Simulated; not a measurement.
# Eu2Ca2S4, PBE: a self-consistent calculation at fixed positions

Program: an electronic-structure code (development build), plane waves with its own PAW datasets. The cell is a known structure type with other elements put in, at an estimated volume. It was generated, and needn't be a real material.

## Input

Lengths are in Å, energies in eV and positions fractional. Keys for the starting density, mixing and convergence are left out.

```yaml
crystal:
  lattice:
    - [1.98894064, 3.44494821, 0.0]
    - [5.96682392, -3.44494821, 0.0]
    - [-1.98894164, 1.14831573, 7.06035519]
  atoms:
    - { symbol: Eu, position: [0.0, 0.5, 0.5] }
    - { symbol: Eu, position: [0.5, 0.0, 0.5] }
    - { symbol: Ca, position: [0.0, 0.0, 0.0] }
    - { symbol: Ca, position: [0.5, 0.5, 0.0] }
    - { symbol: S, position: [0.0, 0.23536, 0.70608] }
    - { symbol: S, position: [0.5, 0.73536, 0.70608] }
    - { symbol: S, position: [0.0, 0.76464, 0.29392] }
    - { symbol: S, position: [0.5, 0.26464, 0.29392] }
kpoints:
  mp_grid: { grid: [5, 3, 3], shift: [0.5, 0.0, 0.0] }
magnetization:
  spin_polarized: true
scf:
  occupations: { method: gaussian, width: 0.1025 }
hamiltonian:
  pseudopotentials: { kind: paw }
  xc: pbe
basis:
  ecutwfc: 420
```

## Result

- Free energy: -24790.1587 eV per cell, -3098.7698 eV per atom (its zero depends on the PAW datasets)
- Energy extrapolated to zero smearing: -24790.1489 eV per cell
- Valence electrons: 78
- k-points at the start of the run: 15
- Spin: collinear
- Total spin moment of the cell: about 13.9 μB

Electrons near each atom are the smooth valence density's integral over a sphere (radii in Å: Eu 1.40, Ca 1.40, S 1.32). The spheres may overlap, only waves up to 11 Å⁻¹ are summed, and the values aren't ionic charges. The spin moments are the program's own, from other spheres that don't overlap.

| Atom | Electrons | Spin moment, μB |
|---|---|---|
| Eu 1 | 14.97 | 6.55 |
| Eu 2 | 14.97 | 6.55 |
| Ca 3 | 8.33 | 0.07 |
| Ca 4 | 8.33 | 0.07 |
| S 5 | 5.43 | -0.03 |
| S 6 | 5.43 | -0.03 |
| S 7 | 5.43 | -0.03 |
| S 8 | 5.43 | -0.03 |

Long-wave Fourier components of the smooth valence density, as its integral over the cell times exp(-iG·r), in electrons:

| h k l | d, Å | Re | Im |
|---|---|---|---|
| 0 0 1 | 7.060 | -18.5 | 0.00 |
| 0 0 2 | 3.530 | 22.9 | 0.00 |
| 1 1 0 | 3.400 | -8.03 | 0.00 |
| 1 -1 0 | 3.400 | -8.03 | 0.00 |
| 0 2 -1 | 3.400 | -8.03 | 0.00 |
| 1 1 -1 | 3.276 | 20.7 | 0.00 |
| 1 -1 1 | 3.276 | 20.7 | 0.00 |
| 0 2 0 | 3.276 | 20.7 | 0.00 |
| 1 1 1 | 2.888 | 39.0 | 0.00 |
| 1 -1 -1 | 2.888 | 39.0 | 0.00 |
| 0 2 -2 | 2.888 | 39.0 | 0.00 |
| 1 1 -2 | 2.673 | -3.59 | 0.00 |
| 1 -1 2 | 2.673 | -3.59 | 0.00 |
| 0 2 1 | 2.673 | -3.59 | 0.00 |

This state isn't known to be the ground state.
